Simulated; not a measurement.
# ZnNi3As4S4, BLYP: a self-consistent calculation at fixed positions

Program: an electronic-structure code (development build), plane waves with its own PAW datasets. The cell is a crystal's, with a point defect. It was generated, and needn't be a real material.

## Input

Lengths are in Å, energies in eV and positions fractional. Keys for the starting density, mixing and convergence are left out.

```yaml
crystal:
  lattice:
    - [5.634007, 0.02283, -0.13895]
    - [0.02283, 5.555627, 0.029141]
    - [-0.13895, 0.029141, 5.717868]
  atoms:
    - { symbol: Zn, position: [0.988159, 0.966513, 0.965845] }
    - { symbol: Ni, position: [0.512966, 0.003007, 0.501101] }
    - { symbol: Ni, position: [0.534018, 0.499854, 0.059236] }
    - { symbol: Ni, position: [0.003565, 0.501502, 0.488449] }
    - { symbol: As, position: [0.604312, 0.583163, 0.630748] }
    - { symbol: As, position: [0.884547, 0.423631, 0.125568] }
    - { symbol: As, position: [0.088101, 0.866103, 0.363609] }
    - { symbol: As, position: [0.42778, 0.089049, 0.860456] }
    - { symbol: S, position: [0.369261, 0.385463, 0.383966] }
    - { symbol: S, position: [0.110815, 0.610023, 0.886677] }
    - { symbol: S, position: [0.899213, 0.117347, 0.608587] }
    - { symbol: S, position: [0.641781, 0.903998, 0.153105] }
kpoints:
  mp_grid: { grid: [3, 3, 3], shift: [0.0, 0.5, 0.5] }
magnetization:
  spin_polarized: false
scf:
  occupations: { method: fermi_dirac, width: 0.0191 }
  lower_state_search: "off"
hamiltonian:
  pseudopotentials: { kind: paw }
  xc: blyp
basis:
  ecutwfc: 420
```

## Result

- Free energy: -43965.0247 eV per cell, -3663.7521 eV per atom (its zero depends on the PAW datasets)
- Energy extrapolated to zero smearing: -43965.0233 eV per cell
- Valence electrons: 150
- k-points at the start of the run: 14
- Spin: not polarised

Electrons near each atom are the smooth valence density's integral over a sphere (radii in Å: Zn 1.40, Ni 1.38, As 1.40, S 1.32). The spheres may overlap, only waves up to 11 Å⁻¹ are summed, and the values aren't ionic charges.

| Atom | Electrons |
|---|---|
| Zn 1 | 11.97 |
| Ni 2 | 18.15 |
| Ni 3 | 18.21 |
| Ni 4 | 18.30 |
| As 5 | 14.19 |
| As 6 | 14.71 |
| As 7 | 14.32 |
| As 8 | 14.26 |
| S 9 | 5.65 |
| S 10 | 5.65 |
| S 11 | 5.59 |
| S 12 | 5.63 |

Long-wave Fourier components of the smooth valence density, as its integral over the cell times exp(-iG·r), in electrons:

| h k l | d, Å | Re | Im |
|---|---|---|---|
| 0 0 1 | 5.713 | -7.95 | -5.32 |
| 1 0 0 | 5.629 | -5.42 | 9.26 |
| 0 1 0 | 5.555 | -8.98 | 4.73 |
| 1 0 -1 | 4.111 | -6.24 | 19.4 |
| 0 1 1 | 4.004 | -1.75 | 1.03 |
| 1 1 0 | 3.971 | -6.80 | -7.69 |
| 0 1 -1 | 3.962 | -7.60 | -18.2 |
| 1 -1 0 | 3.937 | -9.46 | -21.5 |
| 1 0 1 | 3.915 | -3.53 | -10.6 |
| 1 -1 -1 | 3.307 | 27.4 | -9.34 |
| 1 1 -1 | 3.303 | 25.4 | 5.55 |
| 1 1 1 | 3.220 | 27.1 | -11.7 |
| 1 -1 1 | 3.180 | 23.6 | -1.91 |
| 0 0 2 | 2.856 | 40.2 | -3.98 |

This state isn't known to be the ground state.
